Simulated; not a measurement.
# Sb2Cd2Br2S4Si2Os2Nd, PBE: a self-consistent calculation at fixed positions

Program: an electronic-structure code (development build), plane waves with its own PAW datasets. The cell is a stack of two films. It was generated, and needn't be a real material.

## Input

Lengths are in Å, energies in eV and positions fractional. Keys for the starting density, mixing and convergence are left out.

```yaml
crystal:
  lattice:
    - [6.362423, -0.039595, 0.054568]
    - [-1.323528, -3.77719, -0.121745]
    - [0.125242, 0.41401, 14.664552]
  atoms:
    - { symbol: Sb, position: [0.75442, 0.123044, 0.101404] }
    - { symbol: Sb, position: [0.652299, 0.577727, 0.369476] }
    - { symbol: Cd, position: [0.218348, 0.867021, 0.591411] }
    - { symbol: Cd, position: [0.212492, 0.861011, 0.24202] }
    - { symbol: Br, position: [0.95291, 0.24054, 0.540878] }
    - { symbol: Br, position: [0.507196, 0.516655, 0.650157] }
    - { symbol: S, position: [0.919616, 0.213414, 0.275641] }
    - { symbol: S, position: [0.470344, 0.493595, 0.205739] }
    - { symbol: S, position: [0.026049, 0.756042, 0.063838] }
    - { symbol: S, position: [0.380089, 0.944539, 0.406304] }
    - { symbol: Si, position: [0.958303, 0.908454, 0.947167] }
    - { symbol: Si, position: [0.689628, 0.285578, 0.761303] }
    - { symbol: Os, position: [0.756144, 0.317447, 0.916349] }
    - { symbol: Os, position: [0.897766, 0.869708, 0.796036] }
    - { symbol: Nd, position: [0.331151, 0.59423, 0.858109] }
kpoints:
  mp_grid: { grid: [3, 5, 2], shift: [0.5, 0.0, 0.0] }
magnetization:
  spin_polarized: false
scf:
  occupations: { method: fermi_dirac, width: 0.1306 }
  lower_state_search: "off"
hamiltonian:
  pseudopotentials: { kind: paw }
  xc: pbe
total_charge: -2
basis:
  ecutwfc: 420
```

## Result

- Free energy: -70002.6945 eV per cell, -4666.8463 eV per atom (its zero depends on the PAW datasets)
- Energy extrapolated to zero smearing: -70002.0619 eV per cell
- Valence electrons: 164
- k-points at the start of the run: 16
- Spin: not polarised

Electrons near each atom are the smooth valence density's integral over a sphere (radii in Å: Sb 1.40, Cd 1.40, Br 1.40, S 1.32, Si 1.40, Os 1.40, Nd 1.40). The spheres may overlap, only waves up to 11 Å⁻¹ are summed, and the values aren't ionic charges.

| Atom | Electrons |
|---|---|
| Sb 1 | 13.07 |
| Sb 2 | 12.95 |
| Cd 3 | 18.71 |
| Cd 4 | 18.78 |
| Br 5 | 6.16 |
| Br 6 | 6.21 |
| S 7 | 5.33 |
| S 8 | 5.35 |
| S 9 | 5.65 |
| S 10 | 5.34 |
| Si 11 | 4.62 |
| Si 12 | 3.93 |
| Os 13 | 15.13 |
| Os 14 | 15.06 |
| Nd 15 | 11.51 |

Long-wave Fourier components of the smooth valence density, as its integral over the cell times exp(-iG·r), in electrons:

| h k l | d, Å | Re | Im |
|---|---|---|---|
| 0 0 1 | 14.645 | 7.26 | 0.43 |
| 0 0 2 | 7.322 | -16.4 | 7.90 |
| 1 0 0 | 6.018 | 9.18 | 3.44 |
| 1 0 -1 | 5.571 | 12.5 | 18.6 |
| 1 0 1 | 5.561 | 4.24 | 32.0 |
| 0 0 3 | 4.881 | -10.5 | 27.0 |
| 1 0 -2 | 4.655 | 20.8 | 18.5 |
| 1 0 2 | 4.643 | -19.4 | 2.54 |
| 1 -1 0 | 3.806 | -14.0 | -17.9 |
| 1 0 -3 | 3.796 | -45.9 | -1.90 |
| 1 0 3 | 3.786 | 28.9 | 10.4 |
| 0 1 0 | 3.781 | 12.8 | 19.9 |
| 1 -1 1 | 3.735 | -12.4 | 20.8 |
| 0 1 -1 | 3.713 | -1.29 | -9.76 |

This state isn't known to be the ground state.
